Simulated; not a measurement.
# Ba3O12Tb2Sb2, revPBE: a self-consistent calculation at fixed positions

Program: an electronic-structure code (development build), plane waves with its own PAW datasets. The cell is a crystal's, with a point defect. It was generated, and needn't be a real material.

## Input

Lengths are in Å, energies in eV and positions fractional. Keys for the starting density, mixing and convergence are left out.

```yaml
crystal:
  lattice:
    - [-4.086786, 0.003071, 4.086775]
    - [4.09726, -0.002761, 4.097249]
    - [-0.005832, 8.170596, 0.00031]
  atoms:
    - { symbol: Ba, position: [0.505077, 0.006948, 0.744466], spin: 0.0 }
    - { symbol: Ba, position: [0.001697, 0.494679, 0.740302], spin: 0.0 }
    - { symbol: Ba, position: [0.494767, 0.004237, 0.24714], spin: 0.0 }
    - { symbol: O, position: [0.275319, 0.739893, 0.50026], spin: 0.0 }
    - { symbol: O, position: [0.778327, 0.223777, 0.004939], spin: 0.0 }
    - { symbol: O, position: [0.002586, 0.996722, 0.235118], spin: 0.0 }
    - { symbol: O, position: [0.495983, 0.504851, 0.729565], spin: 0.0 }
    - { symbol: O, position: [0.22434, 0.765836, 0.993241], spin: 0.0 }
    - { symbol: O, position: [0.744751, 0.261358, 0.501631], spin: 0.0 }
    - { symbol: O, position: [0.002301, 0.999654, 0.762218], spin: 0.0 }
    - { symbol: O, position: [0.502754, 0.502285, 0.261304], spin: 0.0 }
    - { symbol: O, position: [0.239834, 0.232304, 0.001413], spin: 0.0 }
    - { symbol: O, position: [0.722455, 0.7358, 0.499961], spin: 0.0 }
    - { symbol: O, position: [0.263462, 0.259298, 0.4966], spin: 0.0 }
    - { symbol: O, position: [0.765679, 0.76525, 0.002822], spin: 0.0 }
    - { symbol: Tb, position: [0.000767, 0.98572, 0.500378], spin: 6.0 }
    - { symbol: Tb, position: [0.50633, 0.501932, 0.99599], spin: -6.0 }
    - { symbol: Sb, position: [0.003293, 0.996641, 0.999084], spin: 0.0 }
    - { symbol: Sb, position: [0.508566, 0.506353, 0.499243], spin: 0.0 }
kpoints:
  mp_grid: { grid: [3, 3, 3], shift: [0.0, 0.0, 0.0] }
magnetization:
  spin_polarized: true
scf:
  occupations: { method: gaussian, width: 0.0246 }
hamiltonian:
  pseudopotentials: { kind: paw }
  xc: revpbe
total_charge: -1
basis:
  ecutwfc: 420
```

## Result

- Free energy: -57580.9013 eV per cell, -3030.5738 eV per atom (its zero depends on the PAW datasets)
- Energy extrapolated to zero smearing: -57580.8944 eV per cell
- Valence electrons: 171
- k-points at the start of the run: 14
- Spin: collinear
- Total spin moment of the cell: about 0.1 μB

Electrons near each atom are the smooth valence density's integral over a sphere (radii in Å: Ba 1.40, O 0.95, Tb 1.40, Sb 1.40). The spheres may overlap, only waves up to 11 Å⁻¹ are summed, and the values aren't ionic charges. The spin moments are the program's own, from other spheres that don't overlap.

| Atom | Electrons | Spin moment, μB |
|---|---|---|
| Ba 1 | 7.46 | 0.00 |
| Ba 2 | 7.44 | 0.00 |
| Ba 3 | 7.44 | 0.00 |
| O 4 | 5.83 | 0.04 |
| O 5 | 5.83 | -0.03 |
| O 6 | 5.78 | 0.06 |
| O 7 | 5.84 | -0.02 |
| O 8 | 5.83 | -0.03 |
| O 9 | 5.78 | 0.04 |
| O 10 | 5.82 | 0.03 |
| O 11 | 5.76 | -0.04 |
| O 12 | 5.79 | -0.04 |
| O 13 | 5.89 | 0.03 |
| O 14 | 5.75 | 0.04 |
| O 15 | 5.81 | -0.04 |
| Tb 16 | 17.19 | 6.06 |
| Tb 17 | 17.09 | -6.03 |
| Sb 18 | 14.79 | 0.00 |
| Sb 19 | 14.65 | 0.00 |

Long-wave Fourier components of the smooth valence density, as its integral over the cell times exp(-iG·r), in electrons:

| h k l | d, Å | Re | Im |
|---|---|---|---|
| 0 0 1 | 8.171 | -0.81 | 8.49 |
| 0 1 0 | 5.794 | 8.13 | 2.03 |
| 1 0 0 | 5.780 | -6.73 | 0.61 |
| 0 1 -1 | 4.729 | -0.34 | 4.98 |
| 0 1 1 | 4.724 | -0.55 | -7.52 |
| 1 0 1 | 4.721 | 0.20 | 5.66 |
| 1 0 -1 | 4.716 | -0.12 | -6.09 |
| 1 -1 0 | 4.092 | 54.6 | -1.37 |
| 1 1 0 | 4.092 | 54.4 | -1.49 |
| 0 0 2 | 4.085 | 54.4 | -1.20 |
| 1 -1 1 | 3.661 | -0.13 | -4.92 |
| 1 1 1 | 3.659 | -0.08 | -3.17 |
| 1 1 -1 | 3.659 | 0.54 | 4.71 |
| 1 -1 -1 | 3.657 | 1.28 | 4.48 |

This state isn't known to be the ground state. An open f shell has many self-consistent states, and a run often ends in a higher one.
